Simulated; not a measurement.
# IrSb2, PBE: a self-consistent calculation at fixed positions

Program: an electronic-structure code (development build), plane waves with its own PAW datasets. The cell is a known structure type with other elements put in, then strained and with its atoms displaced. It was generated, and needn't be a real material.

## Input

Lengths are in Å, energies in eV and positions fractional. Keys for the starting density, mixing and convergence are left out.

```yaml
crystal:
  lattice:
    - [3.42233, 2.117548, -0.037013]
    - [3.424983, -2.121876, 0.016851]
    - [0.010844, 0.061957, -4.797669]
  atoms:
    - { symbol: Ir, position: [0.02715, 0.985028, 0.004245] }
    - { symbol: Sb, position: [0.68595, 0.682752, 0.701243] }
    - { symbol: Sb, position: [0.301357, 0.316877, 0.278413] }
kpoints:
  mp_grid: { grid: [5, 5, 4], shift: [0.0, 0.0, 0.5] }
magnetization:
  spin_polarized: false
scf:
  occupations: { method: fermi_dirac }
  lower_state_search: "off"
hamiltonian:
  pseudopotentials: { kind: paw }
  xc: pbe
basis:
  ecutwfc: 420
```

## Result

- Free energy: -24903.8001 eV per cell, -8301.2667 eV per atom (its zero depends on the PAW datasets)
- Energy extrapolated to zero smearing: -24903.7609 eV per cell
- Valence electrons: 47
- k-points at the start of the run: 50
- Spin: not polarised

Electrons near each atom are the smooth valence density's integral over a sphere (radii in Å: Ir 1.40, Sb 1.40). The spheres may overlap, only waves up to 11 Å⁻¹ are summed, and the values aren't ionic charges.

| Atom | Electrons |
|---|---|
| Ir 1 | 16.07 |
| Sb 2 | 13.08 |
| Sb 3 | 13.18 |

Long-wave Fourier components of the smooth valence density, as the integral over the cell of the density times exp(-iG·r), in electrons:

| h k l | d, Å | Re | Im |
|---|---|---|---|
| 0 0 1 | 4.796 | 8.02 | -0.73 |
| 0 1 0 | 3.606 | 3.35 | 1.09 |
| 1 0 0 | 3.602 | 4.34 | -2.29 |
| 1 1 0 | 3.424 | -2.60 | -1.44 |
| 1 0 1 | 2.915 | -4.60 | -3.40 |
| 0 1 -1 | 2.909 | 26.5 | 0.10 |
| 0 1 1 | 2.856 | -3.84 | -0.23 |
| 1 0 -1 | 2.847 | 26.1 | -1.78 |
| 1 1 1 | 2.793 | 23.2 | 0.51 |
| 1 1 -1 | 2.780 | 0.68 | -0.28 |
| 0 0 2 | 2.398 | -4.99 | -2.04 |
| 1 -1 0 | 2.119 | 18.6 | -1.17 |
| 1 0 2 | 2.019 | 14.4 | 0.18 |
| 0 1 -2 | 2.015 | 4.89 | 0.94 |

This state isn't known to be the ground state.
